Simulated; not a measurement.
# SnYAu, r2SCAN with spin-orbit coupling: a self-consistent calculation at fixed positions

Program: an electronic-structure code (development build), plane waves with its own PAW datasets. The cell is a known structure type with other elements put in, then strained and with its atoms displaced. It was generated, and needn't be a real material.

## Input

Lengths are in Å, energies in eV and positions fractional. Keys for the starting density, mixing and convergence are left out.

```yaml
crystal:
  lattice:
    - [0.001102, 3.375762, 3.373447]
    - [3.36676, 0.004554, 3.369995]
    - [3.366024, 3.371574, 0.00529]
  atoms:
    - { symbol: Sn, position: [0.032644, 0.971991, 0.987735] }
    - { symbol: "Y", position: [0.481693, 0.532834, 0.491946] }
    - { symbol: Au, position: [0.24379, 0.243113, 0.259555] }
kpoints:
  mp_grid: { grid: [5, 5, 5], shift: [0.5, 0.0, 0.0] }
magnetization:
  noncollinear: true
  spin_orbit: true
scf:
  occupations: { method: fermi_dirac }
hamiltonian:
  pseudopotentials: { kind: paw_fr }
  xc: r2scan
basis:
  ecutwfc: 500
```

## Result

- Free energy: -23024.7982 eV per cell, -7674.9327 eV per atom (its zero depends on the PAW datasets)
- Energy extrapolated to zero smearing: -23024.7943 eV per cell
- Valence electrons: 44
- k-points at the start of the run: 63
- Spin: spinor wavefunctions, with every site's spin moment under 0.01 μB

Electrons near each atom are the smooth valence density's integral over a sphere (radii in Å: Sn 1.40, Y 1.40, Au 1.40). The spheres may overlap, only waves up to 11 Å⁻¹ are summed, and the values aren't ionic charges.

| Atom | Electrons |
|---|---|
| Sn 1 | 12.30 |
| Y 2 | 8.85 |
| Au 3 | 18.03 |

Long-wave Fourier components of the smooth valence density, as the integral over the cell of the density times exp(-iG·r), in electrons:

| h k l | d, Å | Re | Im |
|---|---|---|---|
| 1 1 1 | 3.894 | 2.86 | 14.9 |
| 1 0 0 | 3.892 | 3.56 | -16.9 |
| 0 1 0 | 3.887 | 3.83 | -11.0 |
| 0 0 1 | 3.886 | 2.32 | -13.7 |
| 1 0 1 | 3.371 | 1.83 | 0.11 |
| 1 1 0 | 3.369 | 2.00 | -1.85 |
| 0 1 1 | 3.366 | 1.62 | 1.53 |
| 2 1 1 | 2.386 | 19.3 | -0.16 |
| 1 1 2 | 2.382 | 19.3 | 0.49 |
| 1 -1 0 | 2.382 | 18.7 | -1.23 |
| 1 2 1 | 2.382 | 19.0 | 1.10 |
| 1 0 -1 | 2.381 | 19.0 | -0.64 |
| 0 1 -1 | 2.380 | 19.1 | 0.61 |
| 2 1 2 | 2.034 | 2.35 | -7.87 |

This state isn't known to be the ground state.
